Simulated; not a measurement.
# YLu5, r2SCAN: a self-consistent calculation at fixed positions

Program: an electronic-structure code (development build), plane waves with its own PAW datasets. The cell is a known structure type with other elements put in, at an estimated volume. It was generated, and needn't be a real material.

## Input

Lengths are in Å, energies in eV and positions fractional. Keys for the starting density, mixing and convergence are left out.

```yaml
crystal:
  lattice:
    - [2.965726, 5.136783, 0.0]
    - [-2.965726, 5.136783, 0.0]
    - [0.0, 0.0, 4.805687]
  atoms:
    - { symbol: "Y", position: [0.0, 0.0, 0.0] }
    - { symbol: Lu, position: [0.5, 0.5, 0.5] }
    - { symbol: Lu, position: [0.5, 0.0, 0.5] }
    - { symbol: Lu, position: [0.0, 0.5, 0.5] }
    - { symbol: Lu, position: [0.3333, 0.3334, 0.0] }
    - { symbol: Lu, position: [0.6666, 0.6667, 0.0] }
kpoints:
  mp_grid: { grid: [4, 4, 4], shift: [0.0, 0.0, 0.0] }
magnetization:
  spin_polarized: false
scf:
  occupations: { method: fermi_dirac }
  lower_state_search: "off"
hamiltonian:
  pseudopotentials: { kind: paw }
  xc: r2scan
basis:
  ecutwfc: 500
```

## Result

- Free energy: -77574.3536 eV per cell, -12929.0589 eV per atom (its zero depends on the PAW datasets)
- Energy extrapolated to zero smearing: -77574.2462 eV per cell
- Valence electrons: 136
- k-points at the start of the run: 21
- Spin: not polarised

Electrons near each atom are the smooth valence density's integral over a sphere (radii in Å: Y 1.40, Lu 1.40). The spheres may overlap, only waves up to 11 Å⁻¹ are summed, and the values aren't ionic charges.

| Atom | Electrons |
|---|---|
| Y 1 | 8.74 |
| Lu 2 | 23.27 |
| Lu 3 | 23.27 |
| Lu 4 | 23.27 |
| Lu 5 | 23.23 |
| Lu 6 | 23.23 |

Long-wave Fourier components of the smooth valence density, as its integral over the cell times exp(-iG·r), in electrons:

| h k l | d, Å | Re | Im |
|---|---|---|---|
| 1 0 0 | 5.137 | -34.9 | -0.01 |
| 0 1 0 | 5.137 | -34.9 | 0.01 |
| 1 1 0 | 5.137 | -34.9 | 0.00 |
| 0 0 1 | 4.806 | -13.2 | 0.00 |
| 1 0 1 | 3.509 | 6.15 | -0.01 |
| 1 0 -1 | 3.509 | 6.15 | -0.01 |
| 0 1 1 | 3.509 | 6.15 | 0.01 |
| 0 1 -1 | 3.509 | 6.15 | 0.01 |
| 1 1 1 | 3.509 | 6.17 | 0.00 |
| 1 1 -1 | 3.509 | 6.17 | 0.00 |
| 1 -1 0 | 2.966 | 22.3 | 0.02 |
| 2 1 0 | 2.966 | 22.3 | 0.01 |
| 1 2 0 | 2.966 | 22.3 | -0.01 |
| 2 0 0 | 2.568 | 35.2 | -0.01 |

This state isn't known to be the ground state.
